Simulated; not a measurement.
# FeSc3C4, PBE: a self-consistent calculation at fixed positions

Program: an electronic-structure code (development build), plane waves with its own PAW datasets. The cell is strained, with displaced atoms. It was generated, and needn't be a real material.

## Input

Lengths are in Å, energies in eV and positions fractional. Keys for the starting density, mixing and convergence are left out.

```yaml
crystal:
  lattice:
    - [0.170186, 4.265885, -0.082403]
    - [3.247171, 0.130845, -0.051583]
    - [1.801281, 2.312101, -5.972349]
  atoms:
    - { symbol: Fe, position: [0.999861, 0.495198, 0.00295] }
    - { symbol: Sc, position: [0.502311, 0.996577, 0.004591] }
    - { symbol: Sc, position: [0.811662, 0.811197, 0.38263] }
    - { symbol: Sc, position: [0.168875, 0.206887, 0.625197] }
    - { symbol: C, position: [0.461889, 0.61768, 0.754678] }
    - { symbol: C, position: [0.790364, 0.61792, 0.750058] }
    - { symbol: C, position: [0.542991, 0.386895, 0.245187] }
    - { symbol: C, position: [0.204531, 0.369555, 0.253124] }
kpoints:
  mp_grid: { grid: [5, 6, 3], shift: [0.5, 0.5, 0.5] }
magnetization:
  spin_polarized: false
scf:
  occupations: { method: fermi_dirac }
  lower_state_search: "off"
hamiltonian:
  pseudopotentials: { kind: paw }
  xc: pbe
basis:
  ecutwfc: 420
```

## Result

- Free energy: -11894.3186 eV per cell, -1486.7898 eV per atom (its zero depends on the PAW datasets)
- Energy extrapolated to zero smearing: -11894.2649 eV per cell
- Valence electrons: 65
- k-points at the start of the run: 45
- Spin: not polarised

Electrons near each atom are the smooth valence density's integral over a sphere (radii in Å: Fe 1.40, Sc 1.40, C 1.06). The spheres may overlap, only waves up to 11 Å⁻¹ are summed, and the values aren't ionic charges.

| Atom | Electrons |
|---|---|
| Fe 1 | 16.55 |
| Sc 2 | 10.35 |
| Sc 3 | 10.13 |
| Sc 4 | 10.14 |
| C 5 | 4.29 |
| C 6 | 4.35 |
| C 7 | 4.26 |
| C 8 | 4.25 |

Long-wave Fourier components of the smooth valence density, as its integral over the cell times exp(-iG·r), in electrons:

| h k l | d, Å | Re | Im |
|---|---|---|---|
| 0 0 1 | 5.900 | 10.6 | -0.21 |
| 1 0 1 | 4.049 | 5.76 | 0.24 |
| 1 0 0 | 3.955 | 7.98 | 0.66 |
| 0 1 1 | 3.147 | -6.44 | -0.72 |
| 0 1 0 | 3.100 | -8.07 | -0.54 |
| 0 0 2 | 2.950 | 8.96 | -0.73 |
| 1 0 2 | 2.942 | -2.68 | -0.15 |
| 1 0 -1 | 2.836 | -3.38 | -0.72 |
| 1 1 1 | 2.681 | -0.74 | -0.22 |
| 0 1 2 | 2.537 | -9.12 | 0.97 |
| 1 1 2 | 2.486 | -23.4 | 0.92 |
| 1 -1 0 | 2.483 | -0.95 | 1.67 |
| 0 1 -1 | 2.465 | -8.93 | 0.20 |
| 1 1 0 | 2.398 | -22.3 | -0.67 |

This state isn't known to be the ground state.
